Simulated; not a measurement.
# Li8Sn4Cu4, a composed functional +U: a self-consistent calculation at fixed positions

Program: an electronic-structure code (development build), plane waves with its own PAW datasets. The cell is a slab in vacuum. It was generated, and needn't be a real material.

## Input

Lengths are in Å, energies in eV and positions fractional. Keys for the starting density, mixing and convergence are left out.

```yaml
crystal:
  lattice:
    - [4.425528, 0.0, 0.0]
    - [2.152924, 3.964864, 0.0]
    - [0.0, 0.0, 30.3492979]
  atoms:
    - { symbol: Li, position: [0.659732, 0.667025, 0.30500567] }
    - { symbol: Li, position: [0.939788, 0.913611, 0.42266637] }
    - { symbol: Li, position: [0.215777, 0.296467, 0.53536225] }
    - { symbol: Li, position: [0.589691, 0.636679, 0.66862739] }
    - { symbol: Sn, position: [0.244632, 0.318629, 0.35891931] }
    - { symbol: Sn, position: [0.618445, 0.608995, 0.48481887] }
    - { symbol: Sn, position: [0.969108, 0.919816, 0.60007075] }
    - { symbol: Sn, position: [0.182758, 0.315832, 0.71992762] }
    - { symbol: Cu, position: [0.909685, 0.964563, 0.3466164] }
    - { symbol: Cu, position: [0.274459, 0.264012, 0.45415663] }
    - { symbol: Cu, position: [0.546803, 0.608425, 0.56937374] }
    - { symbol: Cu, position: [0.831829, 0.923312, 0.68121492] }
    - { symbol: Li, position: [0.209583, 0.300647, 0.28007238] }
    - { symbol: Li, position: [0.538202, 0.669466, 0.3946046] }
    - { symbol: Li, position: [0.927065, 0.895121, 0.50432482] }
    - { symbol: Li, position: [0.183531, 0.346198, 0.62720102] }
kpoints:
  mp_grid: { grid: [5, 5, 1], shift: [0.0, 0.0, 0.0] }
magnetization:
  spin_polarized: false
scf:
  occupations: { method: fermi_dirac, width: 0.1469 }
  lower_state_search: "off"
hamiltonian:
  pseudopotentials: { kind: paw }
  xc: { exchange: { b88: 0.19, rpbe: 0.81 }, correlation: lda }
  hubbard: { projectors: atomic, sites: [{ species: Cu, l: d, u_eff: 6.73 }] }
efield:
  axis: 3
  dipole_correction: true
  amplitude: 0.136
basis:
  ecutwfc: 420
```

## Result

- Free energy: -52682.8108 eV per cell, -3292.6757 eV per atom (its zero depends on the PAW datasets)
- Energy extrapolated to zero smearing: -52682.6022 eV per cell
- Valence electrons: 156
- k-points at the start of the run: 13
- Spin: not polarised

Electrons near each atom are the smooth valence density's integral over a sphere (radii in Å: Li 1.40, Sn 1.40, Cu 1.40). The spheres may overlap, only waves up to 11 Å⁻¹ are summed, and the values aren't ionic charges.

| Atom | Electrons |
|---|---|
| Li 1 | 2.67 |
| Li 2 | 2.78 |
| Li 3 | 2.77 |
| Li 4 | 2.97 |
| Sn 5 | 12.48 |
| Sn 6 | 12.47 |
| Sn 7 | 12.43 |
| Sn 8 | 12.15 |
| Cu 9 | 18.59 |
| Cu 10 | 18.50 |
| Cu 11 | 18.59 |
| Cu 12 | 18.57 |
| Li 13 | 2.64 |
| Li 14 | 2.80 |
| Li 15 | 2.96 |
| Li 16 | 2.90 |

Eigenvalues of the Hubbard occupation matrices (for one spin):

- Cu 9 3d: 0.99 0.99 1.00 1.00 1.00
- Cu 10 3d: 0.99 0.99 0.99 1.00 1.00
- Cu 11 3d: 0.99 0.99 0.99 1.00 1.00
- Cu 12 3d: 0.99 0.99 0.99 1.00 1.00

Long-wave Fourier components of the smooth valence density, as its integral over the cell times exp(-iG·r), in electrons:

| h k l | d, Å | Re | Im |
|---|---|---|---|
| 0 0 1 | 30.349 | -107 | 10.5 |
| 0 0 2 | 15.175 | 12.6 | -1.51 |
| 0 0 3 | 10.116 | 33.7 | -12.1 |
| 0 0 4 | 7.587 | -13.8 | 5.16 |
| 0 0 5 | 6.070 | -17.3 | 14.1 |
| 0 0 6 | 5.058 | 16.2 | -13.0 |
| 0 0 7 | 4.336 | 6.30 | -18.0 |
| 0 1 0 | 3.965 | 6.52 | 0.13 |
| 0 1 1 | 3.932 | -9.45 | -3.75 |
| 0 1 -1 | 3.932 | 13.4 | -2.82 |
| 1 0 0 | 3.889 | 11.2 | 0.36 |
| 1 0 1 | 3.858 | -8.48 | 0.90 |
| 1 0 -1 | 3.858 | 12.1 | 0.17 |
| 1 1 0 | 3.840 | -8.90 | 16.7 |

This state isn't known to be the ground state.
